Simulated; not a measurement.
# Os4, PBE: a self-consistent calculation at fixed positions

Program: an electronic-structure code (development build), plane waves with its own PAW datasets. The cell is strained, with displaced atoms. It was generated, and needn't be a real material.

## Input

Lengths are in Å, energies in eV and positions fractional. Keys for the starting density, mixing and convergence are left out.

```yaml
crystal:
  lattice:
    - [4.202887, 2.382932, -0.092587]
    - [-1.378661, 2.344305, 0.003021]
    - [-0.075374, -0.038017, 4.37223]
  atoms:
    - { symbol: Os, position: [0.142897, 0.510488, 0.273479], spin: 2, spin_axis: [0.67094, -0.50834, 0.53984] }
    - { symbol: Os, position: [0.703401, 0.99801, 0.176874], spin: 2, spin_axis: [0.83136, -0.45426, -0.32014] }
    - { symbol: Os, position: [0.285218, 0.019712, 0.753758], spin: 2, spin_axis: [0.2707, 0.93503, 0.22902] }
    - { symbol: Os, position: [0.857106, 0.547451, 0.808961], spin: 2, spin_axis: [-0.32039, 0.78321, 0.53286] }
kpoints:
  mp_grid: { grid: [4, 7, 4], shift: [0.0, 0.0, 0.5] }
magnetization:
  noncollinear: true
  spin_orbit: false
scf:
  occupations: { method: fermi_dirac }
hamiltonian:
  pseudopotentials: { kind: paw }
  xc: pbe
basis:
  ecutwfc: 420
```

## Result

- Free energy: -45534.1697 eV per cell, -11383.5424 eV per atom (its zero depends on the PAW datasets)
- Energy extrapolated to zero smearing: -45534.1278 eV per cell
- Valence electrons: 64
- k-points at the start of the run: 112
- Spin: spinor wavefunctions, with every site's spin moment under 0.01 μB

Electrons near each atom are the smooth valence density's integral over a sphere (radii in Å: Os 1.40). The spheres may overlap, only waves up to 11 Å⁻¹ are summed, and the values aren't ionic charges.

| Atom | Electrons |
|---|---|
| Os 1 | 15.41 |
| Os 2 | 15.66 |
| Os 3 | 15.28 |
| Os 4 | 15.92 |

Long-wave Fourier components of the smooth valence density, as its integral over the cell times exp(-iG·r), in electrons:

| h k l | d, Å | Re | Im |
|---|---|---|---|
| 1 0 0 | 4.828 | 9.38 | -0.26 |
| 0 0 1 | 4.370 | 8.25 | 0.56 |
| 1 0 -1 | 3.304 | -3.30 | 7.98 |
| 1 0 1 | 3.180 | 3.24 | 7.78 |
| 0 1 0 | 2.719 | 0.32 | 2.03 |
| 2 0 0 | 2.414 | -15.2 | -0.85 |
| 1 -1 0 | 2.385 | -9.59 | -1.54 |
| 1 1 0 | 2.353 | -13.6 | 1.82 |
| 0 1 1 | 2.311 | 1.24 | 1.92 |
| 0 1 -1 | 2.307 | 2.22 | -0.59 |
| 0 0 2 | 2.185 | -19.4 | 1.32 |
| 2 0 -1 | 2.148 | 13.5 | 2.40 |
| 1 -1 -1 | 2.112 | -20.2 | -2.89 |
| 1 1 -1 | 2.087 | -19.1 | 1.93 |

This state isn't known to be the ground state.
